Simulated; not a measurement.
# C2OH6, HSE06: a self-consistent calculation at fixed positions

Program: an electronic-structure code (development build), plane waves with its own PAW datasets. The system is an isolated atom, molecule or cluster in a periodic box.

## Input

Lengths are in Å, energies in eV and positions fractional. Keys for the starting density, mixing and convergence are left out.

```yaml
crystal:
  lattice:
    - [10.832326, 0.0, 0.0]
    - [0.0, 9.873342, 0.0]
    - [0.0, 0.0, 9.876311]
  atoms:
    - { symbol: C, position: [0.431789736, 0.444952753, 0.549044016] }
    - { symbol: O, position: [0.48408398, 0.567034686, 0.502389396] }
    - { symbol: C, position: [0.608012326, 0.53630613, 0.455400101] }
    - { symbol: H, position: [0.487931799, 0.399200219, 0.627703729] }
    - { symbol: H, position: [0.425876989, 0.372408216, 0.464913382] }
    - { symbol: H, position: [0.339438983, 0.463460929, 0.586483431] }
    - { symbol: H, position: [0.648250652, 0.627591784, 0.417071683] }
    - { symbol: H, position: [0.660561017, 0.495111031, 0.530625572] }
    - { symbol: H, position: [0.601412538, 0.465626718, 0.372296271] }
kpoints:
  mp_grid: { grid: [1, 1, 1], shift: [0, 0, 0] }
magnetization:
  spin_polarized: false
scf:
  occupations: { method: fixed }
hamiltonian:
  pseudopotentials: { kind: paw }
  xc: hse06
basis:
  ecutwfc: 420
```

## Result

- Free energy: -1164.6616 eV per cell, -129.4068 eV per atom (its zero depends on the PAW datasets)
- Valence electrons: 20
- k-points at the start of the run: 1
- Spin: not polarised

Electrons near each atom are the smooth valence density's integral over a sphere (radii in Å: C 1.06, O 0.95, H 0.66). The spheres may overlap, only waves up to 11 Å⁻¹ are summed, and the values aren't ionic charges.

| Atom | Electrons |
|---|---|
| C 1 | 4.81 |
| O 2 | 5.96 |
| C 3 | 4.81 |
| H 4 | 0.90 |
| H 5 | 0.88 |
| H 6 | 0.90 |
| H 7 | 0.91 |
| H 8 | 0.98 |
| H 9 | 0.91 |

Long-wave Fourier components of the smooth valence density, as its integral over the cell times exp(-iG·r), in electrons:

| h k l | d, Å | Re | Im |
|---|---|---|---|
| 1 0 0 | 10.832 | -16.6 | 0.99 |
| 0 0 1 | 9.876 | -18.0 | 0.18 |
| 0 1 0 | 9.873 | -17.5 | 1.07 |
| 1 0 1 | 7.298 | 17.0 | -1.14 |
| 1 0 -1 | 7.298 | 12.9 | -0.46 |
| 1 1 0 | 7.297 | 12.8 | -1.90 |
| 1 -1 0 | 7.297 | 16.1 | -0.04 |
| 0 1 1 | 6.983 | 16.8 | -1.42 |
| 0 1 -1 | 6.983 | 14.7 | -1.06 |
| 1 1 1 | 5.869 | -14.3 | 2.28 |
| 1 1 -1 | 5.869 | -8.98 | 1.54 |
| 1 -1 1 | 5.869 | -15.5 | -0.11 |
| 1 -1 -1 | 5.869 | -13.6 | -0.50 |
| 2 0 0 | 5.416 | 9.01 | -0.38 |

This state isn't known to be the ground state.
